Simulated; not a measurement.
# Cl12Ga4, a composed functional: a self-consistent calculation at fixed positions

Program: an electronic-structure code (development build), plane waves with its own PAW datasets. The cell is a slab in vacuum. It was generated, and needn't be a real material.

## Input

Lengths are in Å, energies in eV and positions fractional. Keys for the starting density, mixing and convergence are left out.

```yaml
crystal:
  lattice:
    - [6.579642, 0.0, 0.0]
    - [0.278015, -9.449937, 0.0]
    - [0.0, 0.0, 19.167539]
  atoms:
    - { symbol: Cl, position: [0.358876, 0.645642, 0.133452] }
    - { symbol: Cl, position: [0.845281, 0.160558, 0.308876] }
    - { symbol: Cl, position: [0.127978, 0.875953, 0.047815] }
    - { symbol: Cl, position: [0.616974, 0.388996, 0.225861] }
    - { symbol: Cl, position: [0.620764, 0.941631, 0.087146] }
    - { symbol: Cl, position: [0.108593, 0.457299, 0.264308] }
    - { symbol: Cl, position: [0.864073, 0.573874, 0.091735] }
    - { symbol: Cl, position: [0.357219, 0.087864, 0.270317] }
    - { symbol: Cl, position: [0.998268, 0.195057, 0.129915] }
    - { symbol: Cl, position: [0.49006, 0.711261, 0.306798] }
    - { symbol: Cl, position: [0.488557, 0.320946, 0.045847] }
    - { symbol: Cl, position: [0.975921, 0.828295, 0.226823] }
    - { symbol: Ga, position: [0.438364, 0.790185, 0.045992] }
    - { symbol: Ga, position: [0.934833, 0.302574, 0.224196] }
    - { symbol: Ga, position: [0.055205, 0.723141, 0.13299] }
    - { symbol: Ga, position: [0.525742, 0.238639, 0.307726] }
kpoints:
  mp_grid: { grid: [3, 2, 1], shift: [0.0, 0.5, 0.0] }
magnetization:
  spin_polarized: false
scf:
  occupations: { method: fermi_dirac }
  lower_state_search: "off"
hamiltonian:
  pseudopotentials: { kind: paw }
  xc: { exchange: rpbe, correlation: none }
basis:
  ecutwfc: 420
```

## Result

- Free energy: -27781.7889 eV per cell, -1736.3618 eV per atom (its zero depends on the PAW datasets)
- Energy extrapolated to zero smearing: -27781.5502 eV per cell
- Valence electrons: 136
- k-points at the start of the run: 3
- Spin: not polarised

Electrons near each atom are the smooth valence density's integral over a sphere (radii in Å: Cl 1.28, Ga 1.40). The spheres may overlap, only waves up to 11 Å⁻¹ are summed, and the values aren't ionic charges.

| Atom | Electrons |
|---|---|
| Cl 1 | 6.35 |
| Cl 2 | 6.32 |
| Cl 3 | 6.31 |
| Cl 4 | 6.30 |
| Cl 5 | 6.26 |
| Cl 6 | 6.32 |
| Cl 7 | 6.29 |
| Cl 8 | 6.33 |
| Cl 9 | 6.24 |
| Cl 10 | 5.99 |
| Cl 11 | 5.98 |
| Cl 12 | 6.24 |
| Ga 13 | 12.35 |
| Ga 14 | 12.75 |
| Ga 15 | 12.78 |
| Ga 16 | 12.49 |

Long-wave Fourier components of the smooth valence density, as its integral over the cell times exp(-iG·r), in electrons:

| h k l | d, Å | Re | Im |
|---|---|---|---|
| 0 0 1 | 19.168 | 48.2 | -99.3 |
| 0 0 2 | 9.584 | -31.3 | -39.0 |
| 0 1 0 | 9.450 | -2.69 | 0.39 |
| 0 1 1 | 8.476 | -10.7 | 29.3 |
| 0 1 -1 | 8.476 | 11.2 | 18.6 |
| 0 1 2 | 6.729 | 34.1 | 35.1 |
| 0 1 -2 | 6.729 | -16.8 | 25.9 |
| 1 0 0 | 6.577 | -0.98 | -1.44 |
| 0 0 3 | 6.389 | 9.26 | -0.94 |
| 1 0 1 | 6.221 | 5.86 | -12.5 |
| 1 0 -1 | 6.221 | 0.62 | -1.23 |
| 1 1 0 | 5.474 | 14.4 | -0.52 |
| 1 0 2 | 5.423 | -18.4 | -26.6 |
| 1 0 -2 | 5.423 | -8.33 | 10.2 |

This state isn't known to be the ground state.
